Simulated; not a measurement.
# Ge2Cu2Lu2, r2SCAN: a self-consistent calculation at fixed positions

Program: an electronic-structure code (development build), plane waves with its own PAW datasets. The cell is a known structure type with other elements put in, at an estimated volume. It was generated, and needn't be a real material.

## Input

Lengths are in Å, energies in eV and positions fractional. Keys for the starting density, mixing and convergence are left out.

```yaml
crystal:
  lattice:
    - [2.126485, 3.683175, 0.0]
    - [-2.126485, 3.683175, 0.0]
    - [0.0, 0.0, 7.249615]
  atoms:
    - { symbol: Ge, position: [0.3333, 0.3334, 0.75] }
    - { symbol: Ge, position: [0.6666, 0.6667, 0.25] }
    - { symbol: Cu, position: [0.3333, 0.3334, 0.25] }
    - { symbol: Cu, position: [0.6666, 0.6667, 0.75] }
    - { symbol: Lu, position: [0.0, 0.0, 0.0] }
    - { symbol: Lu, position: [0.0, 0.0, 0.5] }
kpoints:
  mp_grid: { grid: [5, 5, 3], shift: [0.0, 0.0, 0.0] }
magnetization:
  spin_polarized: false
scf:
  occupations: { method: fermi_dirac }
  lower_state_search: "off"
hamiltonian:
  pseudopotentials: { kind: paw }
  xc: r2scan
basis:
  ecutwfc: 500
```

## Result

- Free energy: -51359.7629 eV per cell, -8559.9605 eV per atom (its zero depends on the PAW datasets)
- Energy extrapolated to zero smearing: -51359.7392 eV per cell
- Valence electrons: 116
- k-points at the start of the run: 18
- Spin: not polarised

Electrons near each atom are the smooth valence density's integral over a sphere (radii in Å: Ge 1.40, Cu 1.40, Lu 1.40). The spheres may overlap, only waves up to 11 Å⁻¹ are summed, and the values aren't ionic charges.

| Atom | Electrons |
|---|---|
| Ge 1 | 13.22 |
| Ge 2 | 13.22 |
| Cu 3 | 18.75 |
| Cu 4 | 18.75 |
| Lu 5 | 22.78 |
| Lu 6 | 22.78 |

Long-wave Fourier components of the smooth valence density, as the integral over the cell of the density times exp(-iG·r), in electrons:

| h k l | d, Å | Re | Im |
|---|---|---|---|
| 1 0 0 | 3.683 | 11.4 | -0.01 |
| 0 1 0 | 3.683 | 11.4 | 0.01 |
| 1 1 0 | 3.683 | 11.4 | 0.00 |
| 0 0 2 | 3.625 | -15.1 | 0.00 |
| 1 0 1 | 3.284 | -8.54 | 0.00 |
| 1 0 -1 | 3.284 | 8.54 | 0.00 |
| 0 1 1 | 3.284 | -8.54 | 0.00 |
| 0 1 -1 | 3.284 | 8.54 | 0.00 |
| 1 1 1 | 3.284 | 8.54 | 0.00 |
| 1 1 -1 | 3.284 | -8.54 | 0.00 |
| 1 0 2 | 2.583 | 53.5 | 0.01 |
| 1 0 -2 | 2.583 | 53.5 | 0.01 |
| 0 1 2 | 2.583 | 53.5 | -0.01 |
| 0 1 -2 | 2.583 | 53.5 | -0.01 |

This state isn't known to be the ground state.
